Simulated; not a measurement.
# Ru2B2In, PBE with spin-orbit coupling: a self-consistent calculation at fixed positions

Program: an electronic-structure code (development build), plane waves with its own PAW datasets. The cell is a known structure type with other elements put in, then strained and with its atoms displaced. It was generated, and needn't be a real material.

## Input

Lengths are in Å, energies in eV and positions fractional. Keys for the starting density, mixing and convergence are left out.

```yaml
crystal:
  lattice:
    - [0.035904, 3.026992, -0.048607]
    - [3.095745, 0.035904, -0.017222]
    - [1.602503, 1.634964, -6.454478]
  atoms:
    - { symbol: Ru, position: [0.313702, 0.334642, 0.239299] }
    - { symbol: Ru, position: [0.539575, 0.592769, 0.748134] }
    - { symbol: B, position: [0.788434, 0.294565, 0.499161] }
    - { symbol: B, position: [0.200524, 0.768438, 0.502959] }
    - { symbol: In, position: [0.959882, 0.005541, 0.017288] }
kpoints:
  mp_grid: { grid: [6, 6, 3], shift: [0.5, 0.5, 0.5] }
magnetization:
  noncollinear: true
  spin_orbit: true
scf:
  occupations: { method: fermi_dirac }
hamiltonian:
  pseudopotentials: { kind: paw_fr }
  xc: pbe
basis:
  ecutwfc: 420
```

## Result

- Free energy: -17670.9722 eV per cell, -3534.1944 eV per atom (its zero depends on the PAW datasets)
- Energy extrapolated to zero smearing: -17670.9300 eV per cell
- Valence electrons: 51
- k-points at the start of the run: 54
- Spin: spinor wavefunctions, with every site's spin moment under 0.01 μB

Electrons near each atom are the smooth valence density's integral over a sphere (radii in Å: Ru 1.40, B 1.15, In 1.40). The spheres may overlap, only waves up to 11 Å⁻¹ are summed, and the values aren't ionic charges.

| Atom | Electrons |
|---|---|
| Ru 1 | 15.63 |
| Ru 2 | 15.47 |
| B 3 | 2.99 |
| B 4 | 2.97 |
| In 5 | 12.08 |

Long-wave Fourier components of the smooth valence density, as its integral over the cell times exp(-iG·r), in electrons:

| h k l | d, Å | Re | Im |
|---|---|---|---|
| 0 0 1 | 6.419 | 6.96 | -1.17 |
| 0 0 2 | 3.209 | -9.67 | -3.43 |
| 0 1 1 | 3.016 | -6.21 | -4.98 |
| 0 1 0 | 3.001 | -5.61 | -3.26 |
| 1 0 1 | 2.966 | -4.56 | -5.12 |
| 1 0 0 | 2.924 | -4.90 | -4.53 |
| 0 1 2 | 2.521 | 16.0 | 1.66 |
| 1 0 2 | 2.508 | 16.7 | 6.19 |
| 0 1 -1 | 2.495 | 17.5 | 2.52 |
| 1 0 -1 | 2.434 | 14.1 | 6.14 |
| 1 1 1 | 2.189 | 14.0 | 9.75 |
| 0 0 3 | 2.140 | 2.93 | -1.74 |
| 1 -1 0 | 2.139 | 16.3 | 4.15 |
| 1 1 2 | 2.091 | 6.08 | -0.21 |

This state isn't known to be the ground state.
